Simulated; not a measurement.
# Co2O4, r2SCAN: a self-consistent calculation at fixed positions

Program: an electronic-structure code (development build), plane waves with its own PAW datasets. The cell is a known structure type with other elements put in, at an estimated volume. It was generated, and needn't be a real material.

## Input

Lengths are in Å, energies in eV and positions fractional. Keys for the starting density, mixing and convergence are left out.

```yaml
crystal:
  lattice:
    - [4.43977579, 0.0, 0.0]
    - [0.0, 4.43977579, 0.0]
    - [0.0, 0.0, 2.91849406]
  atoms:
    - { symbol: Co, position: [0.0, 0.0, 0.0], spin: 5.0 }
    - { symbol: Co, position: [0.5, 0.5, 0.5], spin: 5.0 }
    - { symbol: O, position: [0.304, 0.304, 0.0] }
    - { symbol: O, position: [0.696, 0.696, 0.0] }
    - { symbol: O, position: [0.804, 0.196, 0.5] }
    - { symbol: O, position: [0.196, 0.804, 0.5] }
kpoints:
  mp_grid: { grid: [4, 4, 6], shift: [0.5, 0.5, 0.0] }
magnetization:
  spin_polarized: true
scf:
  occupations: { method: fermi_dirac, width: 0.092 }
hamiltonian:
  pseudopotentials: { kind: paw }
  xc: r2scan
basis:
  ecutwfc: 500
```

## Result

- Free energy: -12533.2067 eV per cell, -2088.8678 eV per atom (its zero depends on the PAW datasets)
- Energy extrapolated to zero smearing: -12533.1809 eV per cell
- Valence electrons: 58
- k-points at the start of the run: 48 (the crystal's symmetry wasn't imposed)
- Spin: collinear
- Total spin moment of the cell: about 2.2 μB

Electrons near each atom are the smooth valence density's integral over a sphere (radii in Å: Co 1.39, O 0.95). The spheres may overlap, only waves up to 11 Å⁻¹ are summed, and the values aren't ionic charges. The spin moments are the program's own, from other spheres that don't overlap.

| Atom | Electrons | Spin moment, μB |
|---|---|---|
| Co 1 | 17.65 | 0.59 |
| Co 2 | 17.65 | 0.59 |
| O 3 | 5.62 | 0.21 |
| O 4 | 5.62 | 0.21 |
| O 5 | 5.62 | 0.21 |
| O 6 | 5.62 | 0.21 |

Long-wave Fourier components of the smooth valence density, as the integral over the cell of the density times exp(-iG·r), in electrons:

| h k l | d, Å | Re | Im |
|---|---|---|---|
| 1 1 0 | 3.139 | 27.1 | 0.00 |
| 1 -1 0 | 3.139 | 27.1 | 0.00 |
| 0 1 1 | 2.439 | 17.0 | 0.00 |
| 0 1 -1 | 2.439 | 17.0 | 0.00 |
| 1 0 1 | 2.439 | 17.0 | 0.00 |
| 1 0 -1 | 2.439 | 17.0 | 0.00 |
| 0 2 0 | 2.220 | 10.2 | 0.00 |
| 2 0 0 | 2.220 | 10.2 | 0.00 |
| 1 1 1 | 2.138 | -11.5 | 0.00 |
| 1 1 -1 | 2.138 | -11.5 | 0.00 |
| 1 -1 1 | 2.138 | 11.5 | 0.00 |
| 1 -1 -1 | 2.138 | 11.5 | 0.00 |
| 1 2 0 | 1.986 | 7.04 | 0.00 |
| 1 -2 0 | 1.986 | -7.04 | 0.00 |

This state isn't known to be the ground state.
